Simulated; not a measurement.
# Ca3PtSn, r2SCAN: a self-consistent calculation at fixed positions

Program: an electronic-structure code (development build), plane waves with its own PAW datasets. The cell is a known structure type with other elements put in, at an estimated volume. It was generated, and needn't be a real material.

## Input

Lengths are in Å, energies in eV and positions fractional. Keys for the starting density, mixing and convergence are left out.

```yaml
crystal:
  lattice:
    - [4.982079, 0.0, 0.0]
    - [0.0, 4.982079, 0.0]
    - [0.0, 0.0, 4.982079]
  atoms:
    - { symbol: Ca, position: [0.5, 0.5, 0.0] }
    - { symbol: Ca, position: [0.0, 0.5, 0.5] }
    - { symbol: Ca, position: [0.5, 0.0, 0.5] }
    - { symbol: Pt, position: [0.5, 0.5, 0.5] }
    - { symbol: Sn, position: [0.0, 0.0, 0.0] }
kpoints:
  mp_grid: { grid: [4, 4, 4], shift: [0.0, 0.0, 0.0] }
magnetization:
  spin_polarized: false
scf:
  occupations: { method: tetrahedron }
  lower_state_search: "off"
hamiltonian:
  pseudopotentials: { kind: paw }
  xc: r2scan
basis:
  ecutwfc: 500
```

## Result

- Free energy: -24042.0250 eV per cell, -4808.4050 eV per atom (its zero depends on the PAW datasets)
- Valence electrons: 62
- k-points at the start of the run: 10
- Spin: not polarised

Electrons near each atom are the smooth valence density's integral over a sphere (radii in Å: Ca 1.40, Pt 1.40, Sn 1.40). The spheres may overlap, only waves up to 11 Å⁻¹ are summed, and the values aren't ionic charges.

| Atom | Electrons |
|---|---|
| Ca 1 | 8.76 |
| Ca 2 | 8.76 |
| Ca 3 | 8.76 |
| Pt 4 | 17.56 |
| Sn 5 | 12.26 |

Long-wave Fourier components of the smooth valence density, as its integral over the cell times exp(-iG·r), in electrons:

| h k l | d, Å | Re | Im |
|---|---|---|---|
| 0 0 1 | 4.982 | -11.3 | 0.00 |
| 0 1 0 | 4.982 | -11.3 | 0.00 |
| 1 0 0 | 4.982 | -11.3 | 0.00 |
| 0 1 1 | 3.523 | 15.5 | 0.00 |
| 0 1 -1 | 3.523 | 15.5 | 0.00 |
| 1 0 1 | 3.523 | 15.5 | 0.00 |
| 1 0 -1 | 3.523 | 15.5 | 0.00 |
| 1 1 0 | 3.523 | 15.5 | 0.00 |
| 1 -1 0 | 3.523 | 15.5 | 0.00 |
| 1 1 1 | 2.876 | 13.5 | 0.00 |
| 1 1 -1 | 2.876 | 13.5 | 0.00 |
| 1 -1 1 | 2.876 | 13.5 | 0.00 |
| 1 -1 -1 | 2.876 | 13.5 | 0.00 |
| 0 0 2 | 2.491 | 29.8 | 0.00 |

This state isn't known to be the ground state.
